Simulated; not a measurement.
# CoPbO3, a composed functional: a self-consistent calculation at fixed positions

Program: an electronic-structure code (development build), plane waves with its own PAW datasets. The cell is a known structure type with other elements put in, at an estimated volume. It was generated, and needn't be a real material.

## Input

Lengths are in Å, energies in eV and positions fractional. Keys for the starting density, mixing and convergence are left out.

```yaml
crystal:
  lattice:
    - [3.830948, 0.0, 0.0]
    - [0.0, 3.830948, 0.0]
    - [0.0, 0.0, 4.07719188]
  atoms:
    - { symbol: Co, position: [0.0, 0.0, 0.0337], spin: 3.0 }
    - { symbol: Pb, position: [0.5, 0.5, 0.5] }
    - { symbol: O, position: [0.0, 0.0, 0.6088] }
    - { symbol: O, position: [0.5, 0.0, 0.1123] }
    - { symbol: O, position: [0.0, 0.5, 0.1123] }
kpoints:
  mp_grid: { grid: [5, 5, 5], shift: [0, 0, 0] }
magnetization:
  spin_polarized: true
scf:
  occupations: { method: methfessel_paxton, width: 0.0166 }
hamiltonian:
  pseudopotentials: { kind: paw }
  xc:
    exchange: pbe
    correlation: pbe
    exx: { coeff: 0.237, omega: 0.271 }
basis:
  ecutwfc: 420
```

## Result

- Free energy: -18732.0156 eV per cell, -3746.4031 eV per atom (its zero depends on the PAW datasets)
- Energy extrapolated to zero smearing: -18732.0156 eV per cell
- Valence electrons: 49
- k-points at the start of the run: 18
- Spin: collinear
- Total spin moment of the cell: about 3.2 μB

Electrons near each atom are the smooth valence density's integral over a sphere (radii in Å: Co 1.39, Pb 1.40, O 0.95). The spheres may overlap, only waves up to 11 Å⁻¹ are summed, and the values aren't ionic charges. The spin moments are the program's own, from other spheres that don't overlap.

| Atom | Electrons | Spin moment, μB |
|---|---|---|
| Co 1 | 17.51 | 2.46 |
| Pb 2 | 11.79 | 0.03 |
| O 3 | 5.65 | 0.41 |
| O 4 | 5.66 | 0.00 |
| O 5 | 5.66 | 0.00 |

Long-wave Fourier components of the smooth valence density, as the integral over the cell of the density times exp(-iG·r), in electrons:

| h k l | d, Å | Re | Im |
|---|---|---|---|
| 0 0 1 | 4.077 | 8.00 | -6.31 |
| 0 1 0 | 3.831 | 9.44 | 0.00 |
| 1 0 0 | 3.831 | 9.44 | 0.00 |
| 0 1 1 | 2.792 | 15.2 | 0.21 |
| 0 1 -1 | 2.792 | 15.2 | -0.21 |
| 1 0 1 | 2.792 | 15.2 | 0.21 |
| 1 0 -1 | 2.792 | 15.2 | -0.21 |
| 1 1 0 | 2.709 | 14.1 | 0.00 |
| 1 -1 0 | 2.709 | 14.1 | 0.00 |
| 1 1 1 | 2.256 | -3.14 | 4.66 |
| 1 1 -1 | 2.256 | -3.14 | -4.66 |
| 1 -1 1 | 2.256 | -3.14 | 4.66 |
| 1 -1 -1 | 2.256 | -3.14 | -4.66 |
| 0 0 2 | 2.039 | 14.9 | -13.1 |

This state isn't known to be the ground state. A hybrid can settle in a wrong state on a partly filled d or f shell, so these values are doubtful.
